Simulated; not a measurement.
# I2Ca2O6Cr, a composed functional: a self-consistent calculation at fixed positions

Program: an electronic-structure code (development build), plane waves with its own PAW datasets. The cell is a crystal's, with a point defect. It was generated, and needn't be a real material.

## Input

Lengths are in Å, energies in eV and positions fractional. Keys for the starting density, mixing and convergence are left out.

```yaml
crystal:
  lattice:
    - [6.457699, 0.091534, 0.064359]
    - [0.091534, 6.64754, -0.00274]
    - [0.045611, -0.001942, 4.579489]
  atoms:
    - { symbol: I, position: [0.978188, 0.983698, 0.966823] }
    - { symbol: I, position: [0.519971, 0.492309, 0.996765] }
    - { symbol: Ca, position: [0.000961, 0.495283, 0.464298] }
    - { symbol: Ca, position: [0.519991, 0.998638, 0.486176] }
    - { symbol: O, position: [0.005235, 0.981531, 0.481339] }
    - { symbol: O, position: [0.515477, 0.527332, 0.516454] }
    - { symbol: O, position: [0.297872, 0.793586, 0.986148] }
    - { symbol: O, position: [0.194032, 0.274219, 0.011117] }
    - { symbol: O, position: [0.718091, 0.23156, 0.019472] }
    - { symbol: O, position: [0.778784, 0.739293, 0.981211] }
    - { symbol: Cr, position: [0.334076, 0.315341, 0.630054] }
kpoints:
  mp_grid: { grid: [3, 3, 4], shift: [0.0, 0.0, 0.0] }
magnetization:
  spin_polarized: false
scf:
  occupations: { method: tetrahedron }
  lower_state_search: "off"
hamiltonian:
  pseudopotentials: { kind: paw }
  xc: { exchange: r2scan, correlation: pbe }
total_charge: -2
basis:
  ecutwfc: 500
```

## Result

- Free energy: -25462.3777 eV per cell, -2314.7616 eV per atom (its zero depends on the PAW datasets)
- Valence electrons: 106
- k-points at the start of the run: 19
- Spin: not polarised

Electrons near each atom are the smooth valence density's integral over a sphere (radii in Å: I 1.40, Ca 1.40, O 0.95, Cr 1.40). The spheres may overlap, only waves up to 11 Å⁻¹ are summed, and the values aren't ionic charges.

| Atom | Electrons |
|---|---|
| I 1 | 15.08 |
| I 2 | 15.28 |
| Ca 3 | 8.42 |
| Ca 4 | 8.48 |
| O 5 | 5.57 |
| O 6 | 5.69 |
| O 7 | 5.53 |
| O 8 | 5.62 |
| O 9 | 5.62 |
| O 10 | 5.62 |
| Cr 11 | 14.07 |

Long-wave Fourier components of the smooth valence density, as its integral over the cell times exp(-iG·r), in electrons:

| h k l | d, Å | Re | Im |
|---|---|---|---|
| 0 1 0 | 6.646 | -4.10 | -9.53 |
| 1 0 0 | 6.455 | -6.28 | -5.49 |
| 1 1 0 | 4.696 | 14.1 | 9.58 |
| 0 0 1 | 4.579 | 14.5 | 9.18 |
| 1 -1 0 | 4.567 | 32.8 | -1.33 |
| 0 1 -1 | 3.773 | -1.73 | 7.12 |
| 1 0 1 | 3.770 | 10.1 | 4.76 |
| 0 1 1 | 3.768 | 8.10 | 4.84 |
| 1 0 -1 | 3.700 | -2.92 | 12.4 |
| 0 2 0 | 3.323 | 17.6 | 12.8 |
| 1 1 1 | 3.301 | 20.7 | -5.80 |
| 1 -1 1 | 3.258 | 16.7 | 11.3 |
| 1 1 -1 | 3.256 | 32.5 | -4.49 |
| 2 0 0 | 3.227 | 20.2 | 5.58 |

This state isn't known to be the ground state.
